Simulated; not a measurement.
# Y2C2I2, PBE: a self-consistent calculation at fixed positions

Program: an electronic-structure code (development build), plane waves with its own PAW datasets. The cell is disordered. It was generated, and needn't be a real material.

## Input

Lengths are in Å, energies in eV and positions fractional. Keys for the starting density, mixing and convergence are left out.

```yaml
crystal:
  lattice:
    - [5.554965, -0.321708, -0.084952]
    - [-0.427093, 5.283949, -0.044566]
    - [-1.267046, -0.306586, 5.172213]
  atoms:
    - { symbol: "Y", position: [0.942723, 0.631711, 0.258354] }
    - { symbol: "Y", position: [0.412339, 0.1975, 0.290961] }
    - { symbol: C, position: [0.438587, 0.652174, 0.557129] }
    - { symbol: C, position: [0.90222, 0.077577, 0.009057] }
    - { symbol: I, position: [0.380129, 0.689329, 0.976491] }
    - { symbol: I, position: [0.98246, 0.157193, 0.592132] }
kpoints:
  mp_grid: { grid: [4, 4, 4], shift: [0.0, 0.5, 0.0] }
magnetization:
  spin_polarized: false
scf:
  occupations: { method: fermi_dirac }
  lower_state_search: "off"
hamiltonian:
  pseudopotentials: { kind: paw }
  xc: pbe
basis:
  ecutwfc: 420
```

## Result

- Free energy: -23220.0805 eV per cell, -3870.0134 eV per atom (its zero depends on the PAW datasets)
- Energy extrapolated to zero smearing: -23220.0186 eV per cell
- Valence electrons: 64
- k-points at the start of the run: 32
- Spin: not polarised

Electrons near each atom are the smooth valence density's integral over a sphere (radii in Å: Y 1.40, C 1.06, I 1.40). The spheres may overlap, only waves up to 11 Å⁻¹ are summed, and the values aren't ionic charges.

| Atom | Electrons |
|---|---|
| Y 1 | 8.76 |
| Y 2 | 8.77 |
| C 3 | 3.29 |
| C 4 | 3.26 |
| I 5 | 15.14 |
| I 6 | 15.11 |

Long-wave Fourier components of the smooth valence density, as its integral over the cell times exp(-iG·r), in electrons:

| h k l | d, Å | Re | Im |
|---|---|---|---|
| 1 0 0 | 5.326 | 4.04 | -8.78 |
| 0 1 0 | 5.232 | 0.69 | 0.80 |
| 0 0 1 | 5.148 | -0.20 | -5.35 |
| 1 0 -1 | 4.296 | -13.1 | -9.58 |
| 1 -1 0 | 4.059 | 2.18 | 15.3 |
| 0 1 -1 | 3.834 | -7.77 | 12.5 |
| 0 1 1 | 3.525 | -4.08 | 20.6 |
| 1 1 0 | 3.474 | 12.4 | -8.02 |
| 1 -1 -1 | 3.413 | 10.9 | 0.36 |
| 1 0 1 | 3.301 | -11.7 | -2.17 |
| 1 1 -1 | 3.235 | -5.91 | -11.9 |
| 1 -1 1 | 3.002 | -23.8 | 6.19 |
| 2 0 0 | 2.663 | 16.7 | 20.9 |
| 2 0 -1 | 2.662 | -12.2 | 6.65 |

This state isn't known to be the ground state.
